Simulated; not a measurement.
# Sr2MoFeC6, r2SCAN +U: a self-consistent calculation at fixed positions

Program: an electronic-structure code (development build), plane waves with its own PAW datasets. The cell is a known structure type with other elements put in, at an estimated volume. It was generated, and needn't be a real material.

## Input

Lengths are in Å, energies in eV and positions fractional. Keys for the starting density, mixing and convergence are left out.

```yaml
crystal:
  lattice:
    - [0.0, 5.552717, 0.0]
    - [5.552717, 0.0, 0.0]
    - [2.776358, 2.776358, -3.93953]
  atoms:
    - { symbol: Sr, position: [0.75, 0.25, 0.5] }
    - { symbol: Sr, position: [0.25, 0.75, 0.5] }
    - { symbol: Mo, position: [0.5, 0.5, 0.0] }
    - { symbol: Fe, position: [0.0, 0.0, 0.0] }
    - { symbol: C, position: [0.235, 0.235, 0.53] }
    - { symbol: C, position: [0.765, 0.765, 0.47] }
    - { symbol: C, position: [0.248, 0.248, 0.0] }
    - { symbol: C, position: [0.248, 0.752, 0.0] }
    - { symbol: C, position: [0.752, 0.752, 0.0] }
    - { symbol: C, position: [0.752, 0.248, 0.0] }
kpoints:
  mp_grid: { grid: [4, 4, 5], shift: [0.0, 0.0, 0.5] }
magnetization:
  spin_polarized: false
scf:
  occupations: { method: fermi_dirac }
  lower_state_search: "off"
hamiltonian:
  pseudopotentials: { kind: paw }
  xc: r2scan
  hubbard:
    projectors: all-electron-ortho-atomic
    sites:
      - { species: Fe, l: d, u_eff: 2.26 }
      - { species: Mo, l: d, u_eff: 2.65 }
basis:
  ecutwfc: 500
```

## Result

- Free energy: -18056.4969 eV per cell, -1805.6497 eV per atom (its zero depends on the PAW datasets)
- Energy extrapolated to zero smearing: -18056.3722 eV per cell
- Valence electrons: 74
- k-points at the start of the run: 27
- Spin: not polarised

Electrons near each atom are the smooth valence density's integral over a sphere (radii in Å: Sr 1.40, Mo 1.40, Fe 1.40, C 1.06). The spheres may overlap, only waves up to 11 Å⁻¹ are summed, and the values aren't ionic charges.

| Atom | Electrons |
|---|---|
| Sr 1 | 8.21 |
| Sr 2 | 8.21 |
| Mo 3 | 13.73 |
| Fe 4 | 17.45 |
| C 5 | 3.65 |
| C 6 | 3.65 |
| C 7 | 3.67 |
| C 8 | 3.67 |
| C 9 | 3.67 |
| C 10 | 3.67 |

Eigenvalues of the Hubbard occupation matrices (for one spin):

- Mo 3 4d: 0.49 0.49 0.50 0.50 0.52
- Fe 4 3d: 0.57 0.58 0.72 0.72 0.76

Long-wave Fourier components of the smooth valence density, as its integral over the cell times exp(-iG·r), in electrons:

| h k l | d, Å | Re | Im |
|---|---|---|---|
| 0 1 1 | 4.539 | 3.81 | 0.00 |
| 1 0 1 | 4.539 | 3.81 | 0.00 |
| 0 1 0 | 4.539 | 3.81 | 0.00 |
| 1 0 0 | 4.539 | 3.81 | 0.00 |
| 0 0 1 | 3.939 | 16.4 | 0.00 |
| 1 1 1 | 3.926 | 16.2 | 0.00 |
| 1 -1 0 | 3.926 | 16.2 | 0.00 |
| 1 1 2 | 2.781 | 22.3 | 0.00 |
| 1 -1 1 | 2.781 | 22.3 | 0.00 |
| 1 -1 -1 | 2.781 | 22.3 | 0.00 |
| 1 1 0 | 2.781 | 22.3 | 0.00 |
| 0 2 1 | 2.776 | 22.1 | 0.00 |
| 2 0 1 | 2.776 | 22.1 | 0.00 |
| 0 1 2 | 2.374 | 3.19 | 0.00 |

This state isn't known to be the ground state.
